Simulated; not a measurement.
# Sr2Ge2Cd2, r2SCAN with spin-orbit coupling: a self-consistent calculation at fixed positions

Program: an electronic-structure code (development build), plane waves with its own PAW datasets. The cell is a known structure type with other elements put in, at an estimated volume. It was generated, and needn't be a real material.

## Input

Lengths are in Å, energies in eV and positions fractional. Keys for the starting density, mixing and convergence are left out.

```yaml
crystal:
  lattice:
    - [4.542975, 0.0, 0.0]
    - [-2.271488, 3.934336, 0.0]
    - [0.0, 0.0, 9.085951]
  atoms:
    - { symbol: Sr, position: [0.0, 0.0, 0.0] }
    - { symbol: Sr, position: [0.0, 0.0, 0.5] }
    - { symbol: Ge, position: [0.3333, 0.6667, 0.75] }
    - { symbol: Ge, position: [0.6666, 0.3333, 0.25] }
    - { symbol: Cd, position: [0.3333, 0.6667, 0.25] }
    - { symbol: Cd, position: [0.6666, 0.3333, 0.75] }
kpoints:
  mp_grid: { grid: [5, 5, 2], shift: [0.0, 0.0, 0.0] }
magnetization:
  noncollinear: true
  spin_orbit: true
scf:
  occupations: { method: fermi_dirac }
hamiltonian:
  pseudopotentials: { kind: paw_fr }
  xc: r2scan
basis:
  ecutwfc: 500
```

## Result

- Free energy: -32225.4092 eV per cell, -5370.9015 eV per atom (its zero depends on the PAW datasets)
- Energy extrapolated to zero smearing: -32225.3884 eV per cell
- Valence electrons: 88
- k-points at the start of the run: 18
- Spin: spinor wavefunctions, with every site's spin moment under 0.01 μB

Electrons near each atom are the smooth valence density's integral over a sphere (radii in Å: Sr 1.40, Ge 1.40, Cd 1.40). The spheres may overlap, only waves up to 11 Å⁻¹ are summed, and the values aren't ionic charges.

| Atom | Electrons |
|---|---|
| Sr 1 | 7.95 |
| Sr 2 | 7.95 |
| Ge 3 | 12.97 |
| Ge 4 | 12.97 |
| Cd 5 | 18.91 |
| Cd 6 | 18.91 |

Long-wave Fourier components of the smooth valence density, as the integral over the cell of the density times exp(-iG·r), in electrons:

| h k l | d, Å | Re | Im |
|---|---|---|---|
| 0 0 2 | 4.543 | -43.3 | 0.00 |
| 0 1 0 | 3.934 | -14.8 | 0.00 |
| 1 0 0 | 3.934 | -14.8 | -0.01 |
| 1 -1 0 | 3.934 | -14.8 | -0.01 |
| 0 1 1 | 3.610 | 7.35 | 0.00 |
| 0 1 -1 | 3.610 | -7.35 | 0.00 |
| 1 0 1 | 3.610 | -7.34 | 0.00 |
| 1 0 -1 | 3.610 | 7.34 | 0.00 |
| 1 -1 1 | 3.610 | 7.34 | 0.00 |
| 1 -1 -1 | 3.610 | -7.34 | 0.00 |
| 0 1 2 | 2.974 | 32.1 | 0.00 |
| 0 1 -2 | 2.974 | 32.1 | 0.00 |
| 1 0 2 | 2.974 | 32.1 | 0.01 |
| 1 0 -2 | 2.974 | 32.1 | 0.01 |

This state isn't known to be the ground state.
